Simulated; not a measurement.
# Fe3Pd, a composed functional: a self-consistent calculation at fixed positions

Program: an electronic-structure code (development build), plane waves with its own PAW datasets. The cell matches entry 1523349 of the Crystallography Open Database, at 0.986 times its volume per atom.

## Input

Lengths are in Å, energies in eV and positions fractional. Keys for the starting density, mixing and convergence are left out.

```yaml
crystal:
  lattice:
    - [3.800457, 0.0, 0.0]
    - [0.0, 3.800457, 0.0]
    - [0.0, 0.0, 3.800457]
  atoms:
    - { symbol: Fe, position: [0.0, 0.5, 0.5] }
    - { symbol: Fe, position: [0.5, 0.0, 0.5] }
    - { symbol: Fe, position: [0.5, 0.5, 0.0] }
    - { symbol: Pd, position: [0.0, 0.0, 0.0] }
kpoints:
  mp_grid: { grid: [5, 5, 5], shift: [0.5, 0.5, 0.5] }
magnetization:
  spin_polarized: false
scf:
  occupations: { method: fermi_dirac }
  lower_state_search: "off"
hamiltonian:
  pseudopotentials: { kind: paw }
  xc: { exchange: r2scan, correlation: pbesol }
basis:
  ecutwfc: 500
```

## Result

- Free energy: -20459.1023 eV per cell, -5114.7756 eV per atom (its zero depends on the PAW datasets)
- Energy extrapolated to zero smearing: -20458.9556 eV per cell
- Valence electrons: 66
- k-points at the start of the run: 10
- Spin: not polarised

Electrons near each atom are the smooth valence density's integral over a sphere (radii in Å: Fe 1.40, Pd 1.40). The spheres may overlap, only waves up to 11 Å⁻¹ are summed, and the values aren't ionic charges.

| Atom | Electrons |
|---|---|
| Fe 1 | 15.58 |
| Fe 2 | 15.58 |
| Fe 3 | 15.58 |
| Pd 4 | 17.46 |

Long-wave Fourier components of the smooth valence density, as the integral over the cell of the density times exp(-iG·r), in electrons:

| h k l | d, Å | Re | Im |
|---|---|---|---|
| 0 0 1 | 3.800 | 0.75 | 0.00 |
| 0 1 0 | 3.800 | 0.75 | 0.00 |
| 1 0 0 | 3.800 | 0.75 | 0.00 |
| 0 1 1 | 2.687 | -0.09 | 0.00 |
| 0 1 -1 | 2.687 | -0.09 | 0.00 |
| 1 0 1 | 2.687 | -0.09 | 0.00 |
| 1 0 -1 | 2.687 | -0.09 | 0.00 |
| 1 1 0 | 2.687 | -0.09 | 0.00 |
| 1 -1 0 | 2.687 | -0.09 | 0.00 |
| 1 1 1 | 2.194 | 35.7 | 0.00 |
| 1 1 -1 | 2.194 | 35.7 | 0.00 |
| 1 -1 1 | 2.194 | 35.7 | 0.00 |
| 1 -1 -1 | 2.194 | 35.7 | 0.00 |
| 0 0 2 | 1.900 | 30.7 | 0.00 |

This state isn't known to be the ground state. Spin polarisation was switched off, and a magnetic state may lie much lower.
